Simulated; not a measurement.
# TeAg2Fe3S6, r2SCAN: a self-consistent calculation at fixed positions

Program: an electronic-structure code (development build), plane waves with its own PAW datasets. The cell is a known structure type with other elements put in, at an estimated volume. It was generated, and needn't be a real material.

## Input

Lengths are in Å, energies in eV and positions fractional. Keys for the starting density, mixing and convergence are left out.

```yaml
crystal:
  lattice:
    - [2.76586254, 4.79061379, 0.0]
    - [-2.76586254, 4.79061379, 0.0]
    - [0.0, 0.0, 8.02048674]
  atoms:
    - { symbol: Te, position: [0.0, 0.0, 0.0] }
    - { symbol: Ag, position: [0.3333, 0.3334, 0.0] }
    - { symbol: Ag, position: [0.6667, 0.6666, 0.0] }
    - { symbol: Fe, position: [0.3409, 0.6591, 0.5] }
    - { symbol: Fe, position: [0.6591, 0.0, 0.5] }
    - { symbol: Fe, position: [0.0, 0.3409, 0.5] }
    - { symbol: S, position: [0.6667, 0.6666, 0.3153] }
    - { symbol: S, position: [0.6666, 0.6667, 0.6847] }
    - { symbol: S, position: [0.3333, 0.3334, 0.3153] }
    - { symbol: S, position: [0.3333, 0.3333, 0.6847] }
    - { symbol: S, position: [0.0, 0.0, 0.3254] }
    - { symbol: S, position: [0.0, 0.0, 0.6746] }
kpoints:
  mp_grid: { grid: [4, 4, 3], shift: [0.0, 0.0, 0.5] }
magnetization:
  spin_polarized: false
scf:
  occupations: { method: fermi_dirac }
  lower_state_search: "off"
hamiltonian:
  pseudopotentials: { kind: paw }
  xc: r2scan
basis:
  ecutwfc: 500
```

## Result

- Free energy: -41095.6784 eV per cell, -3424.6399 eV per atom (its zero depends on the PAW datasets)
- Energy extrapolated to zero smearing: -41095.5046 eV per cell
- Valence electrons: 138
- k-points at the start of the run: 17
- Spin: not polarised

Electrons near each atom are the smooth valence density's integral over a sphere (radii in Å: Te 1.40, Ag 1.40, Fe 1.40, S 1.32). The spheres may overlap, only waves up to 11 Å⁻¹ are summed, and the values aren't ionic charges.

| Atom | Electrons |
|---|---|
| Te 1 | 14.03 |
| Ag 2 | 17.97 |
| Ag 3 | 17.97 |
| Fe 4 | 15.96 |
| Fe 5 | 15.96 |
| Fe 6 | 15.96 |
| S 7 | 5.38 |
| S 8 | 5.38 |
| S 9 | 5.38 |
| S 10 | 5.38 |
| S 11 | 5.39 |
| S 12 | 5.39 |

Long-wave Fourier components of the smooth valence density, as its integral over the cell times exp(-iG·r), in electrons:

| h k l | d, Å | Re | Im |
|---|---|---|---|
| 0 0 1 | 8.021 | -8.58 | 0.00 |
| 0 1 0 | 4.791 | -4.55 | 0.00 |
| 1 0 0 | 4.791 | -4.53 | 0.00 |
| 1 1 0 | 4.791 | -4.53 | 0.00 |
| 0 1 1 | 4.113 | -2.77 | 0.00 |
| 0 1 -1 | 4.113 | -2.77 | 0.00 |
| 1 0 1 | 4.113 | -2.75 | 0.00 |
| 1 0 -1 | 4.113 | -2.75 | 0.00 |
| 1 1 1 | 4.113 | -2.75 | 0.00 |
| 1 1 -1 | 4.113 | -2.75 | 0.00 |
| 0 0 2 | 4.010 | 66.0 | 0.00 |
| 0 1 2 | 3.075 | -3.67 | 0.00 |
| 0 1 -2 | 3.075 | -3.67 | 0.00 |
| 1 0 2 | 3.075 | -3.65 | 0.00 |

This state isn't known to be the ground state.
